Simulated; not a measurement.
# H2Ge2NdSrNi2, a composed functional: a self-consistent calculation at fixed positions

Program: an electronic-structure code (development build), plane waves with its own PAW datasets. The cell is a crystal's, with a point defect. It was generated, and needn't be a real material.

## Input

Lengths are in Å, energies in eV and positions fractional. Keys for the starting density, mixing and convergence are left out.

```yaml
crystal:
  lattice:
    - [6.107264, 3.476601, -0.01014]
    - [-2.064708, 3.526749, -0.023665]
    - [0.007989, -0.027668, 4.779496]
  atoms:
    - { symbol: H, position: [0.335718, 0.993668, 0.902812] }
    - { symbol: H, position: [0.833353, 0.501799, 0.914455] }
    - { symbol: Ge, position: [0.166203, 0.506701, 0.433702] }
    - { symbol: Ge, position: [0.669094, 0.993182, 0.433659] }
    - { symbol: Nd, position: [0.001965, 0.991169, 0.00592] }
    - { symbol: Sr, position: [0.501344, 0.500638, 0.998758] }
    - { symbol: Ni, position: [0.334779, 0.997345, 0.556425] }
    - { symbol: Ni, position: [0.836321, 0.490149, 0.553349] }
kpoints:
  mp_grid: { grid: [3, 5, 4], shift: [0.0, 0.0, 0.5] }
magnetization:
  spin_polarized: false
scf:
  occupations: { method: fermi_dirac, width: 0.0801 }
  lower_state_search: "off"
hamiltonian:
  pseudopotentials: { kind: paw }
  xc:
    exchange: { pbe: { weight: 1.0, kappa: 0.842, mu: 0.1104 } }
    correlation: pbe
basis:
  ecutwfc: 420
```

## Result

- Free energy: -30789.5971 eV per cell, -3848.6996 eV per atom (its zero depends on the PAW datasets)
- Energy extrapolated to zero smearing: -30789.3406 eV per cell
- Valence electrons: 90
- k-points at the start of the run: 30
- Spin: not polarised

Electrons near each atom are the smooth valence density's integral over a sphere (radii in Å: H 0.66, Ge 1.40, Nd 1.40, Sr 1.40, Ni 1.38). The spheres may overlap, only waves up to 11 Å⁻¹ are summed, and the values aren't ionic charges.

| Atom | Electrons |
|---|---|
| H 1 | 0.65 |
| H 2 | 0.64 |
| Ge 3 | 12.95 |
| Ge 4 | 12.94 |
| Nd 5 | 11.46 |
| Sr 6 | 8.11 |
| Ni 7 | 17.68 |
| Ni 8 | 17.65 |

Long-wave Fourier components of the smooth valence density, as its integral over the cell times exp(-iG·r), in electrons:

| h k l | d, Å | Re | Im |
|---|---|---|---|
| 1 0 0 | 7.027 | 3.80 | -0.05 |
| 0 0 1 | 4.779 | -33.4 | 1.77 |
| 0 1 0 | 4.086 | 2.64 | 0.83 |
| 1 0 -1 | 3.957 | 1.88 | 0.46 |
| 1 0 1 | 3.946 | 2.57 | -0.74 |
| 1 -1 0 | 3.551 | -13.8 | -8.07 |
| 1 1 0 | 3.514 | -11.8 | -8.43 |
| 2 0 0 | 3.514 | -12.0 | 8.64 |
| 0 1 -1 | 3.124 | 1.45 | 0.25 |
| 0 1 1 | 3.088 | 2.49 | 0.26 |
| 1 -1 1 | 2.862 | 46.6 | 2.92 |
| 1 1 -1 | 2.847 | 15.1 | 7.32 |
| 1 -1 -1 | 2.839 | 17.1 | 6.30 |
| 2 0 -1 | 2.835 | 45.2 | -5.52 |

This state isn't known to be the ground state.
